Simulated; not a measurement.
# ReAs2ClSr2O4Yb, RPBE: a self-consistent calculation at fixed positions

Program: an electronic-structure code (development build), plane waves with its own PAW datasets. The cell is a stack of two films. It was generated, and needn't be a real material.

## Input

Lengths are in Å, energies in eV and positions fractional. Keys for the starting density, mixing and convergence are left out.

```yaml
crystal:
  lattice:
    - [3.638181, 0.015501, 0.011921]
    - [0.836759, -3.347482, 0.047955]
    - [0.052406, -0.211827, 16.112165]
  atoms:
    - { symbol: Re, position: [0.952982, 0.750507, 0.142676], spin: 2.0 }
    - { symbol: As, position: [0.294377, 0.069565, 0.074637] }
    - { symbol: As, position: [0.622723, 0.413628, 0.211623] }
    - { symbol: Cl, position: [0.992029, 0.372456, 0.3837] }
    - { symbol: Sr, position: [0.497364, 0.863288, 0.539077] }
    - { symbol: Sr, position: [0.493684, 0.874892, 0.917629] }
    - { symbol: O, position: [0.000828, 0.872288, 0.624501] }
    - { symbol: O, position: [0.495698, 0.373215, 0.623975] }
    - { symbol: O, position: [0.990599, 0.87044, 0.834067] }
    - { symbol: O, position: [0.494139, 0.36148, 0.832408] }
    - { symbol: Yb, position: [0.992249, 0.366522, 0.72949], spin: -1.0 }
kpoints:
  mp_grid: { grid: [5, 5, 2], shift: [0.5, 0.0, 0.5] }
magnetization:
  spin_polarized: true
scf:
  occupations: { method: fermi_dirac }
hamiltonian:
  pseudopotentials: { kind: paw }
  xc: rpbe
basis:
  ecutwfc: 420
```

## Result

- Free energy: -44873.6158 eV per cell, -4079.4196 eV per atom (its zero depends on the PAW datasets)
- Energy extrapolated to zero smearing: -44873.4722 eV per cell
- Valence electrons: 120
- k-points at the start of the run: 25
- Spin: collinear
- Total spin moment of the cell: about -1.2 μB

Electrons near each atom are the smooth valence density's integral over a sphere (radii in Å: Re 1.40, As 1.40, Cl 1.28, Sr 1.40, O 0.95, Yb 1.40). The spheres may overlap, only waves up to 11 Å⁻¹ are summed, and the values aren't ionic charges. The spin moments are the program's own, from other spheres that don't overlap.

| Atom | Electrons | Spin moment, μB |
|---|---|---|
| Re 1 | 14.28 | 0.00 |
| As 2 | 14.68 | 0.00 |
| As 3 | 14.38 | 0.00 |
| Cl 4 | 6.15 | 0.00 |
| Sr 5 | 8.41 | 0.00 |
| Sr 6 | 8.54 | 0.00 |
| O 7 | 5.59 | -0.16 |
| O 8 | 5.61 | -0.15 |
| O 9 | 5.60 | -0.13 |
| O 10 | 5.62 | -0.12 |
| Yb 11 | 21.94 | -0.60 |

Long-wave Fourier components of the smooth valence density, as its integral over the cell times exp(-iG·r), in electrons:

| h k l | d, Å | Re | Im |
|---|---|---|---|
| 0 0 1 | 16.108 | 14.2 | 12.2 |
| 0 0 2 | 8.054 | -21.7 | -28.6 |
| 0 0 3 | 5.369 | -15.0 | -11.9 |
| 0 0 4 | 4.027 | -10.1 | 4.22 |
| 1 0 0 | 3.533 | 9.21 | 0.55 |
| 1 0 -1 | 3.451 | -7.93 | -18.5 |
| 1 0 1 | 3.451 | 0.45 | 6.40 |
| 0 1 0 | 3.350 | -6.33 | -8.96 |
| 0 1 1 | 3.297 | 18.1 | 1.12 |
| 0 1 -1 | 3.263 | 2.07 | 5.88 |
| 1 0 -2 | 3.236 | -18.0 | -9.09 |
| 1 0 2 | 3.236 | -22.5 | -19.0 |
| 0 0 5 | 3.221 | -0.70 | 5.58 |
| 0 1 2 | 3.123 | 29.3 | 15.8 |

This state isn't known to be the ground state.
